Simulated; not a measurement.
# Fe6Sn2, a composed functional: a self-consistent calculation at fixed positions

Program: an electronic-structure code (development build), plane waves with its own PAW datasets. The cell is strained, with displaced atoms. It was generated, and needn't be a real material.

## Input

Lengths are in Å, energies in eV and positions fractional. Keys for the starting density, mixing and convergence are left out.

```yaml
crystal:
  lattice:
    - [2.74732, 4.758961, -0.001221]
    - [-2.751311, 4.761265, -0.002557]
    - [0.001068, -0.001743, 4.392339]
  atoms:
    - { symbol: Fe, position: [0.849027, 0.823502, 0.235871] }
    - { symbol: Fe, position: [0.147146, 0.707719, 0.755714] }
    - { symbol: Fe, position: [0.271306, 0.882339, 0.254682] }
    - { symbol: Fe, position: [0.134096, 0.137527, 0.756795] }
    - { symbol: Fe, position: [0.871714, 0.295203, 0.216364] }
    - { symbol: Fe, position: [0.676382, 0.177007, 0.739764] }
    - { symbol: Sn, position: [0.351002, 0.313377, 0.240713] }
    - { symbol: Sn, position: [0.695812, 0.661072, 0.746632] }
kpoints:
  mp_grid: { grid: [4, 4, 4], shift: [0.0, 0.5, 0.5] }
magnetization:
  spin_polarized: false
scf:
  occupations: { method: fermi_dirac }
  lower_state_search: "off"
hamiltonian:
  pseudopotentials: { kind: paw }
  xc: { exchange: r2scan, correlation: pbesol }
basis:
  ecutwfc: 500
```

## Result

- Free energy: -39026.6000 eV per cell, -4878.3250 eV per atom (its zero depends on the PAW datasets)
- Energy extrapolated to zero smearing: -39026.2441 eV per cell
- Valence electrons: 124
- k-points at the start of the run: 32
- Spin: not polarised

Electrons near each atom are the smooth valence density's integral over a sphere (radii in Å: Fe 1.40, Sn 1.40). The spheres may overlap, only waves up to 11 Å⁻¹ are summed, and the values aren't ionic charges.

| Atom | Electrons |
|---|---|
| Fe 1 | 15.76 |
| Fe 2 | 15.79 |
| Fe 3 | 15.87 |
| Fe 4 | 15.93 |
| Fe 5 | 15.90 |
| Fe 6 | 15.75 |
| Sn 7 | 12.41 |
| Sn 8 | 12.44 |

Long-wave Fourier components of the smooth valence density, as the integral over the cell of the density times exp(-iG·r), in electrons:

| h k l | d, Å | Re | Im |
|---|---|---|---|
| 0 1 0 | 4.763 | 14.0 | -1.97 |
| 1 1 0 | 4.760 | 10.9 | -2.03 |
| 1 0 0 | 4.760 | 17.1 | 0.07 |
| 0 0 1 | 4.392 | 4.25 | 0.33 |
| 0 1 -1 | 3.230 | -1.09 | 0.61 |
| 1 1 -1 | 3.229 | 2.43 | -6.12 |
| 1 0 1 | 3.228 | 1.97 | -0.37 |
| 1 0 -1 | 3.228 | 4.27 | 2.44 |
| 0 1 1 | 3.228 | -0.32 | -3.83 |
| 1 1 1 | 3.227 | -2.16 | 3.80 |
| 1 2 0 | 2.749 | -4.35 | -8.92 |
| 1 -1 0 | 2.749 | -2.56 | -11.0 |
| 2 1 0 | 2.748 | -4.06 | -13.5 |
| 0 2 0 | 2.382 | -36.5 | -0.76 |

This state isn't known to be the ground state. Spin polarisation was switched off, and a magnetic state may lie much lower.
